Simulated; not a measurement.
# Cu9NiAl10, r2SCAN: a self-consistent calculation at fixed positions

Program: an electronic-structure code (development build), plane waves with its own PAW datasets. The cell is a crystal's, with a point defect. It was generated, and needn't be a real material.

## Input

Lengths are in Å, energies in eV and positions fractional. Keys for the starting density, mixing and convergence are left out.

```yaml
crystal:
  lattice:
    - [-4.989504, 2.089209, 3.399122]
    - [4.976674, -2.027902, 3.343671]
    - [-0.111818, 7.964848, 0.072817]
  atoms:
    - { symbol: Cu, position: [0.992327, 0.007268, 0.023544], spin: 1.0 }
    - { symbol: Cu, position: [0.018386, 0.037793, 0.499488], spin: 1.0 }
    - { symbol: Cu, position: [0.747552, 0.278775, 0.634719], spin: 1.0 }
    - { symbol: Cu, position: [0.738583, 0.262451, 0.136513], spin: 1.0 }
    - { symbol: Cu, position: [0.237547, 0.748408, 0.86945], spin: 1.0 }
    - { symbol: Cu, position: [0.238167, 0.720293, 0.379009], spin: 1.0 }
    - { symbol: Cu, position: [0.22711, 0.44355, 0.05182], spin: 1.0 }
    - { symbol: Ni, position: [0.21702, 0.436837, 0.545122], spin: 2.0 }
    - { symbol: Cu, position: [0.785109, 0.567881, 0.43392], spin: 1.0 }
    - { symbol: Cu, position: [0.764122, 0.560291, 0.957186], spin: 1.0 }
    - { symbol: Al, position: [0.528124, 0.512108, 0.734139] }
    - { symbol: Al, position: [0.50238, 0.500344, 0.23896] }
    - { symbol: Al, position: [0.553935, 0.851159, 0.561938] }
    - { symbol: Al, position: [0.544469, 0.887988, 0.086985] }
    - { symbol: Al, position: [0.451131, 0.164356, 0.933349] }
    - { symbol: Al, position: [0.480097, 0.177789, 0.41498] }
    - { symbol: Al, position: [0.017661, 0.768472, 0.190412] }
    - { symbol: Al, position: [0.009393, 0.772298, 0.679504] }
    - { symbol: Al, position: [0.974783, 0.209015, 0.303313] }
    - { symbol: Al, position: [0.992514, 0.219689, 0.819967] }
kpoints:
  mp_grid: { grid: [3, 3, 3], shift: [0.5, 0.0, 0.0] }
magnetization:
  spin_polarized: true
scf:
  occupations: { method: fermi_dirac }
hamiltonian:
  pseudopotentials: { kind: paw }
  xc: r2scan
basis:
  ecutwfc: 500
```

## Result

- Free energy: -70933.9961 eV per cell, -3546.6998 eV per atom (its zero depends on the PAW datasets)
- Energy extrapolated to zero smearing: -70933.9402 eV per cell
- Valence electrons: 219
- k-points at the start of the run: 14
- Spin: collinear, with every site's spin moment under 0.01 μB

Electrons near each atom are the smooth valence density's integral over a sphere (radii in Å: Cu 1.40, Ni 1.38, Al 1.40). The spheres may overlap, only waves up to 11 Å⁻¹ are summed, and the values aren't ionic charges.

| Atom | Electrons |
|---|---|
| Cu 1 | 19.21 |
| Cu 2 | 19.14 |
| Cu 3 | 19.04 |
| Cu 4 | 19.28 |
| Cu 5 | 18.90 |
| Cu 6 | 19.03 |
| Cu 7 | 18.90 |
| Ni 8 | 17.98 |
| Cu 9 | 19.11 |
| Cu 10 | 18.98 |
| Al 11 | 2.42 |
| Al 12 | 2.53 |
| Al 13 | 2.25 |
| Al 14 | 2.45 |
| Al 15 | 2.39 |
| Al 16 | 2.42 |
| Al 17 | 2.42 |
| Al 18 | 2.36 |
| Al 19 | 2.54 |
| Al 20 | 2.29 |

Long-wave Fourier components of the smooth valence density, as its integral over the cell times exp(-iG·r), in electrons:

| h k l | d, Å | Re | Im |
|---|---|---|---|
| 0 0 1 | 7.318 | 0.40 | -6.29 |
| 1 0 0 | 5.583 | 43.6 | 0.60 |
| 0 1 0 | 5.565 | -35.2 | -4.03 |
| 1 -1 1 | 5.154 | 3.96 | -5.15 |
| 1 0 1 | 5.048 | -1.31 | 0.84 |
| 0 1 -1 | 4.957 | 2.61 | 1.30 |
| 1 -1 0 | 4.954 | -17.1 | -2.45 |
| 0 1 1 | 4.041 | 1.33 | 3.01 |
| 1 0 -1 | 4.007 | -5.26 | 5.39 |
| 1 -1 2 | 3.729 | 74.4 | 1.56 |
| 0 0 2 | 3.659 | 73.2 | -2.49 |
| 1 -1 -1 | 3.509 | 0.72 | 1.06 |
| 1 0 2 | 3.455 | 61.7 | -6.12 |
| 0 1 -2 | 3.401 | 58.1 | 4.62 |

This state isn't known to be the ground state.
